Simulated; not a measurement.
# HoCo3Si2, LDA: a self-consistent calculation at fixed positions

Program: an electronic-structure code (development build), plane waves with its own PAW datasets. The cell is a known structure type with other elements put in, then strained and with its atoms displaced. It was generated, and needn't be a real material.

## Input

Lengths are in Å, energies in eV and positions fractional. Keys for the starting density, mixing and convergence are left out.

```yaml
crystal:
  lattice:
    - [5.311262, 0.030083, -0.02427]
    - [-2.629578, 4.655845, 0.065305]
    - [-0.014621, 0.036986, 3.316322]
  atoms:
    - { symbol: Ho, position: [0.013363, 0.05151, 0.057726] }
    - { symbol: Co, position: [0.491402, 0.975842, 0.49175] }
    - { symbol: Co, position: [0.484352, 0.504273, 0.501519] }
    - { symbol: Co, position: [0.983455, 0.50743, 0.502803] }
    - { symbol: Si, position: [0.342896, 0.657511, 0.98427] }
    - { symbol: Si, position: [0.652332, 0.376232, 0.040295] }
kpoints:
  mp_grid: { grid: [4, 4, 5], shift: [0.5, 0.5, 0.5] }
magnetization:
  spin_polarized: false
scf:
  occupations: { method: fermi_dirac }
  lower_state_search: "off"
hamiltonian:
  pseudopotentials: { kind: paw }
  xc: lda
basis:
  ecutwfc: 420
```

## Result

- Free energy: -27506.5737 eV per cell, -4584.4289 eV per atom (its zero depends on the PAW datasets)
- Energy extrapolated to zero smearing: -27506.1844 eV per cell
- Valence electrons: 80
- k-points at the start of the run: 40
- Spin: not polarised

Electrons near each atom are the smooth valence density's integral over a sphere (radii in Å: Ho 1.40, Co 1.39, Si 1.40). The spheres may overlap, only waves up to 11 Å⁻¹ are summed, and the values aren't ionic charges.

| Atom | Electrons |
|---|---|
| Ho 1 | 19.04 |
| Co 2 | 17.06 |
| Co 3 | 17.63 |
| Co 4 | 17.15 |
| Si 5 | 4.29 |
| Si 6 | 4.16 |

Long-wave Fourier components of the smooth valence density, as its integral over the cell times exp(-iG·r), in electrons:

| h k l | d, Å | Re | Im |
|---|---|---|---|
| 0 1 0 | 4.670 | -1.90 | -1.75 |
| 1 0 0 | 4.639 | -0.59 | -2.20 |
| 1 -1 0 | 4.594 | 0.48 | 4.98 |
| 0 0 1 | 3.316 | -23.5 | -5.73 |
| 0 1 1 | 2.733 | 20.8 | -11.5 |
| 1 -1 -1 | 2.713 | 22.0 | 5.74 |
| 1 0 1 | 2.702 | 22.6 | -4.12 |
| 1 1 0 | 2.699 | 1.30 | -7.47 |
| 1 0 -1 | 2.693 | 22.9 | 3.18 |
| 0 1 -1 | 2.675 | 23.7 | -1.26 |
| 1 -2 0 | 2.672 | 0.16 | 10.4 |
| 1 -1 1 | 2.665 | 23.4 | -1.89 |
| 2 -1 0 | 2.655 | 2.34 | -4.04 |
| 0 2 0 | 2.335 | 40.5 | -4.89 |

This state isn't known to be the ground state.
